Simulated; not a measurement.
# SmBCu3, HSE06: a self-consistent calculation at fixed positions

Program: an electronic-structure code (development build), plane waves with its own PAW datasets. The cell is a known structure type with other elements put in, at an estimated volume. It was generated, and needn't be a real material.

## Input

Lengths are in Å, energies in eV and positions fractional. Keys for the starting density, mixing and convergence are left out.

```yaml
crystal:
  lattice:
    - [4.141904, 0.0, 0.0]
    - [0.0, 4.141904, 0.0]
    - [0.0, 0.0, 4.141904]
  atoms:
    - { symbol: Sm, position: [0.0, 0.0, 0.0], spin: 5.0 }
    - { symbol: B, position: [0.5, 0.5, 0.5] }
    - { symbol: Cu, position: [0.0, 0.5, 0.5], spin: 1.0 }
    - { symbol: Cu, position: [0.5, 0.0, 0.5], spin: 1.0 }
    - { symbol: Cu, position: [0.5, 0.5, 0.0], spin: 1.0 }
kpoints:
  mp_grid: { grid: [4, 4, 4], shift: [0, 0, 0] }
magnetization:
  spin_polarized: true
scf:
  occupations: { method: fermi_dirac, width: 0.0426 }
hamiltonian:
  pseudopotentials: { kind: paw }
  xc: hse06
basis:
  ecutwfc: 420
```

## Result

- Free energy: -28274.8496 eV per cell, -5654.9699 eV per atom (its zero depends on the PAW datasets)
- Energy extrapolated to zero smearing: -28274.8407 eV per cell
- Valence electrons: 76
- k-points at the start of the run: 10
- Spin: collinear
- Total spin moment of the cell: about 6.0 μB

Electrons near each atom are the smooth valence density's integral over a sphere (radii in Å: Sm 1.40, B 1.15, Cu 1.40). The spheres may overlap, only waves up to 11 Å⁻¹ are summed, and the values aren't ionic charges. The spin moments are the program's own, from other spheres that don't overlap.

| Atom | Electrons | Spin moment, μB |
|---|---|---|
| Sm 1 | 13.98 | 5.80 |
| B 2 | 3.01 | -0.03 |
| Cu 3 | 18.85 | -0.01 |
| Cu 4 | 18.85 | -0.01 |
| Cu 5 | 18.85 | -0.01 |

Long-wave Fourier components of the smooth valence density, as its integral over the cell times exp(-iG·r), in electrons:

| h k l | d, Å | Re | Im |
|---|---|---|---|
| 0 0 1 | 4.142 | -7.21 | 0.00 |
| 0 1 0 | 4.142 | -7.21 | 0.00 |
| 1 0 0 | 4.142 | -7.21 | 0.00 |
| 0 1 1 | 2.929 | -4.46 | 0.00 |
| 0 1 -1 | 2.929 | -4.46 | 0.00 |
| 1 0 1 | 2.929 | -4.46 | 0.00 |
| 1 0 -1 | 2.929 | -4.46 | 0.00 |
| 1 1 0 | 2.929 | -4.46 | 0.00 |
| 1 -1 0 | 2.929 | -4.46 | 0.00 |
| 1 1 1 | 2.391 | 44.9 | 0.00 |
| 1 1 -1 | 2.391 | 44.9 | 0.00 |
| 1 -1 1 | 2.391 | 44.9 | 0.00 |
| 1 -1 -1 | 2.391 | 44.9 | 0.00 |
| 0 0 2 | 2.071 | 41.1 | 0.00 |

This state isn't known to be the ground state. A hybrid can settle in a wrong state on a partly filled d or f shell, so these values are doubtful.
